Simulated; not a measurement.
# La2F6, PBE: a self-consistent calculation at fixed positions

Program: an electronic-structure code (development build), plane waves with its own PAW datasets. The cell is strained, with displaced atoms. It was generated, and needn't be a real material.

## Input

Lengths are in Å, energies in eV and positions fractional. Keys for the starting density, mixing and convergence are left out.

```yaml
crystal:
  lattice:
    - [2.093094, 3.555673, 0.01245]
    - [-2.111846, 3.566499, 0.047819]
    - [-0.062705, 0.061691, 7.533854]
  atoms:
    - { symbol: La, position: [0.340423, 0.324508, 0.246446] }
    - { symbol: La, position: [0.664301, 0.666037, 0.75412] }
    - { symbol: F, position: [0.002293, 0.989717, 0.252706] }
    - { symbol: F, position: [0.014042, 0.998408, 0.746314] }
    - { symbol: F, position: [0.329375, 0.338049, 0.570894] }
    - { symbol: F, position: [0.66217, 0.665573, 0.07385] }
    - { symbol: F, position: [0.333238, 0.336941, 0.92324] }
    - { symbol: F, position: [0.665785, 0.664472, 0.430341] }
kpoints:
  mp_grid: { grid: [5, 5, 3], shift: [0.5, 0.0, 0.0] }
magnetization:
  spin_polarized: false
scf:
  occupations: { method: fermi_dirac }
  lower_state_search: "off"
hamiltonian:
  pseudopotentials: { kind: paw }
  xc: pbe
basis:
  ecutwfc: 420
```

## Result

- Free energy: -17366.5775 eV per cell, -2170.8222 eV per atom (its zero depends on the PAW datasets)
- Energy extrapolated to zero smearing: -17366.5775 eV per cell
- Valence electrons: 64
- k-points at the start of the run: 38
- Spin: not polarised

Electrons near each atom are the smooth valence density's integral over a sphere (radii in Å: La 1.40, F 0.96). The spheres may overlap, only waves up to 11 Å⁻¹ are summed, and the values aren't ionic charges.

| Atom | Electrons |
|---|---|
| La 1 | 8.07 |
| La 2 | 8.08 |
| F 3 | 6.75 |
| F 4 | 6.75 |
| F 5 | 6.71 |
| F 6 | 6.72 |
| F 7 | 6.72 |
| F 8 | 6.71 |

Long-wave Fourier components of the smooth valence density, as its integral over the cell times exp(-iG·r), in electrons:

| h k l | d, Å | Re | Im |
|---|---|---|---|
| 0 0 1 | 7.532 | -0.07 | 0.17 |
| 0 0 2 | 3.766 | -8.18 | 0.04 |
| 0 1 0 | 3.628 | -5.45 | 0.40 |
| 1 0 0 | 3.613 | -5.60 | -0.72 |
| 1 1 0 | 3.561 | -4.75 | -0.33 |
| 0 1 1 | 3.299 | 0.73 | -0.34 |
| 1 0 -1 | 3.265 | -1.92 | -0.10 |
| 1 0 1 | 3.250 | 1.00 | 0.21 |
| 0 1 -1 | 3.240 | -1.24 | 0.39 |
| 1 1 1 | 3.240 | -0.40 | -0.05 |
| 1 1 -1 | 3.199 | 0.28 | -0.01 |
| 0 1 2 | 2.643 | -13.6 | -0.17 |
| 1 0 -2 | 2.615 | -13.0 | 0.66 |
| 1 1 2 | 2.609 | -13.2 | -0.13 |

This state isn't known to be the ground state.
